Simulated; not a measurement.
# SeTb, PBEsol: a self-consistent calculation at fixed positions

Program: an electronic-structure code (development build), plane waves with its own PAW datasets. The cell is a known structure type with other elements put in, at an estimated volume. It was generated, and needn't be a real material.

## Input

Lengths are in Å, energies in eV and positions fractional. Keys for the starting density, mixing and convergence are left out.

```yaml
crystal:
  lattice:
    - [0.0, 2.886849, 2.886849]
    - [2.886849, 0.0, 2.886849]
    - [2.886849, 2.886849, 0.0]
  atoms:
    - { symbol: Se, position: [0.0, 0.0, 0.0] }
    - { symbol: Tb, position: [0.5, 0.5, 0.5] }
kpoints:
  mp_grid: { grid: [5, 5, 5], shift: [0.0, 0.0, 0.0] }
magnetization:
  spin_polarized: false
scf:
  occupations: { method: gaussian, width: 0.011 }
  lower_state_search: "off"
hamiltonian:
  pseudopotentials: { kind: paw }
  xc: pbesol
basis:
  ecutwfc: 420
```

## Result

- Free energy: -15260.0479 eV per cell, -7630.0239 eV per atom (its zero depends on the PAW datasets)
- Energy extrapolated to zero smearing: -15260.0443 eV per cell
- Valence electrons: 35
- k-points at the start of the run: 10
- Spin: not polarised

Electrons near each atom are the smooth valence density's integral over a sphere (radii in Å: Se 1.40, Tb 1.40). The spheres may overlap, only waves up to 11 Å⁻¹ are summed, and the values aren't ionic charges.

| Atom | Electrons |
|---|---|
| Se 1 | 15.17 |
| Tb 2 | 16.89 |

Long-wave Fourier components of the smooth valence density, as its integral over the cell times exp(-iG·r), in electrons:

| h k l | d, Å | Re | Im |
|---|---|---|---|
| 0 0 1 | 3.333 | -0.93 | 0.00 |
| 0 1 0 | 3.333 | -0.93 | 0.00 |
| 1 0 0 | 3.333 | -0.93 | 0.00 |
| 1 1 1 | 3.333 | -0.93 | 0.00 |
| 0 1 1 | 2.887 | 22.0 | 0.00 |
| 1 0 1 | 2.887 | 22.0 | 0.00 |
| 1 1 0 | 2.887 | 22.0 | 0.00 |
| 1 2 1 | 2.041 | 15.9 | 0.00 |
| 2 1 1 | 2.041 | 15.9 | 0.00 |
| 0 1 -1 | 2.041 | 15.9 | 0.00 |
| 1 0 -1 | 2.041 | 15.9 | 0.00 |
| 1 1 2 | 2.041 | 15.9 | 0.00 |
| 1 -1 0 | 2.041 | 15.9 | 0.00 |
| 0 1 2 | 1.741 | 0.37 | 0.00 |

This state isn't known to be the ground state.
